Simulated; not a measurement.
# O6HfPt2H6, PBE: a self-consistent calculation at fixed positions

Program: an electronic-structure code (development build), plane waves with its own PAW datasets. The cell is a known structure type with other elements put in, then strained and with its atoms displaced. It was generated, and needn't be a real material.

## Input

Lengths are in Å, energies in eV and positions fractional. Keys for the starting density, mixing and convergence are left out.

```yaml
crystal:
  lattice:
    - [3.038661, 1.708259, 4.694052]
    - [-2.936736, 1.731108, 4.621105]
    - [0.07075, -3.402874, 4.644227]
  atoms:
    - { symbol: O, position: [0.586735, 0.880865, 0.288624] }
    - { symbol: O, position: [0.295435, 0.585417, 0.869101] }
    - { symbol: O, position: [0.871301, 0.285247, 0.588667] }
    - { symbol: O, position: [0.412018, 0.135379, 0.718501] }
    - { symbol: O, position: [0.713766, 0.410145, 0.123973] }
    - { symbol: O, position: [0.135122, 0.710352, 0.417031] }
    - { symbol: Hf, position: [0.510496, 0.499912, 0.489061] }
    - { symbol: Pt, position: [0.827464, 0.832777, 0.837289] }
    - { symbol: Pt, position: [0.163271, 0.162013, 0.169278] }
    - { symbol: H, position: [0.637084, 0.947416, 0.370932] }
    - { symbol: H, position: [0.370702, 0.633272, 0.929326] }
    - { symbol: H, position: [0.94929, 0.363173, 0.639577] }
    - { symbol: H, position: [0.353693, 0.060613, 0.636104] }
    - { symbol: H, position: [0.632544, 0.362057, 0.066739] }
    - { symbol: H, position: [0.054829, 0.640458, 0.35038] }
kpoints:
  mp_grid: { grid: [4, 4, 4], shift: [0.5, 0.5, 0.5] }
magnetization:
  spin_polarized: false
scf:
  occupations: { method: fermi_dirac, width: 0.0249 }
  lower_state_search: "off"
hamiltonian:
  pseudopotentials: { kind: paw }
  xc: pbe
basis:
  ecutwfc: 420
```

## Result

- Free energy: -44262.5034 eV per cell, -2950.8336 eV per atom (its zero depends on the PAW datasets)
- Energy extrapolated to zero smearing: -44262.4832 eV per cell
- Valence electrons: 104
- k-points at the start of the run: 32
- Spin: not polarised

Electrons near each atom are the smooth valence density's integral over a sphere (radii in Å: O 0.95, Hf 1.40, Pt 1.40, H 0.66). The spheres may overlap, only waves up to 11 Å⁻¹ are summed, and the values aren't ionic charges.

| Atom | Electrons |
|---|---|
| O 1 | 5.89 |
| O 2 | 5.96 |
| O 3 | 5.85 |
| O 4 | 5.83 |
| O 5 | 5.97 |
| O 6 | 5.81 |
| Hf 7 | 24.39 |
| Pt 8 | 16.67 |
| Pt 9 | 16.68 |
| H 10 | 1.16 |
| H 11 | 1.39 |
| H 12 | 1.05 |
| H 13 | 0.96 |
| H 14 | 1.33 |
| H 15 | 0.94 |

Long-wave Fourier components of the smooth valence density, as its integral over the cell times exp(-iG·r), in electrons:

| h k l | d, Å | Re | Im |
|---|---|---|---|
| 1 0 0 | 4.864 | -12.3 | 1.70 |
| 0 1 0 | 4.826 | -11.3 | -0.32 |
| 0 0 1 | 4.800 | -11.3 | -1.38 |
| 1 1 1 | 4.652 | -46.9 | -0.70 |
| 1 0 1 | 4.196 | 9.20 | 0.12 |
| 1 1 0 | 4.140 | 9.83 | -1.60 |
| 0 1 1 | 4.094 | 9.51 | 0.66 |
| 1 -1 0 | 2.987 | 25.4 | -0.56 |
| 0 1 -1 | 2.975 | 25.4 | -0.16 |
| 1 0 -1 | 2.955 | 24.8 | -0.92 |
| 2 1 1 | 2.920 | 3.45 | -1.27 |
| 1 1 2 | 2.877 | 3.76 | 0.40 |
| 1 2 1 | 2.869 | 3.04 | 0.14 |
| 1 -1 1 | 2.554 | -1.26 | 0.13 |

This state isn't known to be the ground state.
